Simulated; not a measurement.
# Se4Na6Pd2, PBE: a self-consistent calculation at fixed positions

Program: an electronic-structure code (development build), plane waves with its own PAW datasets. The cell is a known structure type with other elements put in, then strained and with its atoms displaced. It was generated, and needn't be a real material.

## Input

Lengths are in Å, energies in eV and positions fractional. Keys for the starting density, mixing and convergence are left out.

```yaml
crystal:
  lattice:
    - [3.865705, 2.292131, 5.698433]
    - [-3.830536, 2.219213, 5.703186]
    - [-0.045565, -4.477436, 5.687382]
  atoms:
    - { symbol: Se, position: [0.158298, 0.160962, 0.099804] }
    - { symbol: Se, position: [0.353348, 0.312806, 0.387993] }
    - { symbol: Se, position: [0.884878, 0.835804, 0.85747] }
    - { symbol: Se, position: [0.635968, 0.614302, 0.641344] }
    - { symbol: Na, position: [0.953894, 0.570486, 0.247442] }
    - { symbol: Na, position: [0.241859, 0.98859, 0.532681] }
    - { symbol: Na, position: [0.501917, 0.238084, 0.950598] }
    - { symbol: Na, position: [0.060809, 0.456162, 0.714612] }
    - { symbol: Na, position: [0.765433, 0.027959, 0.43962] }
    - { symbol: Na, position: [0.458762, 0.767127, 0.04836] }
    - { symbol: Pd, position: [0.993345, 0.996248, 0.016971] }
    - { symbol: Pd, position: [0.537398, 0.495916, 0.479709] }
kpoints:
  mp_grid: { grid: [3, 3, 3], shift: [0.0, 0.0, 0.0] }
magnetization:
  spin_polarized: false
scf:
  occupations: { method: fermi_dirac }
  lower_state_search: "off"
hamiltonian:
  pseudopotentials: { kind: paw }
  xc: pbe
basis:
  ecutwfc: 420
```

## Result

- Free energy: -44747.9139 eV per cell, -3728.9928 eV per atom (its zero depends on the PAW datasets)
- Energy extrapolated to zero smearing: -44747.7298 eV per cell
- Valence electrons: 154
- k-points at the start of the run: 14
- Spin: not polarised

Electrons near each atom are the smooth valence density's integral over a sphere (radii in Å: Se 1.40, Na 1.40, Pd 1.40). The spheres may overlap, only waves up to 11 Å⁻¹ are summed, and the values aren't ionic charges.

| Atom | Electrons |
|---|---|
| Se 1 | 15.14 |
| Se 2 | 15.04 |
| Se 3 | 15.05 |
| Se 4 | 15.26 |
| Na 5 | 8.35 |
| Na 6 | 8.38 |
| Na 7 | 8.39 |
| Na 8 | 8.34 |
| Na 9 | 8.28 |
| Na 10 | 8.27 |
| Pd 11 | 17.29 |
| Pd 12 | 17.40 |

Long-wave Fourier components of the smooth valence density, as its integral over the cell times exp(-iG·r), in electrons:

| h k l | d, Å | Re | Im |
|---|---|---|---|
| 1 0 0 | 6.269 | 1.49 | -1.51 |
| 0 0 1 | 6.255 | -1.01 | -0.61 |
| 0 1 0 | 6.185 | 1.07 | -3.39 |
| 1 1 1 | 5.696 | -1.07 | 4.20 |
| 1 1 0 | 5.298 | 3.21 | -1.12 |
| 0 1 1 | 5.288 | 17.8 | -0.75 |
| 1 0 1 | 5.229 | 18.0 | -3.90 |
| 1 0 -1 | 3.909 | 51.3 | -6.38 |
| 1 -1 0 | 3.848 | 60.8 | -12.7 |
| 0 1 -1 | 3.845 | 54.8 | 7.91 |
| 2 1 1 | 3.609 | -5.95 | -5.43 |
| 1 1 2 | 3.601 | -19.5 | -6.50 |
| 1 2 1 | 3.596 | -8.72 | -8.10 |
| 1 1 -1 | 3.305 | -1.30 | 0.86 |

This state isn't known to be the ground state.
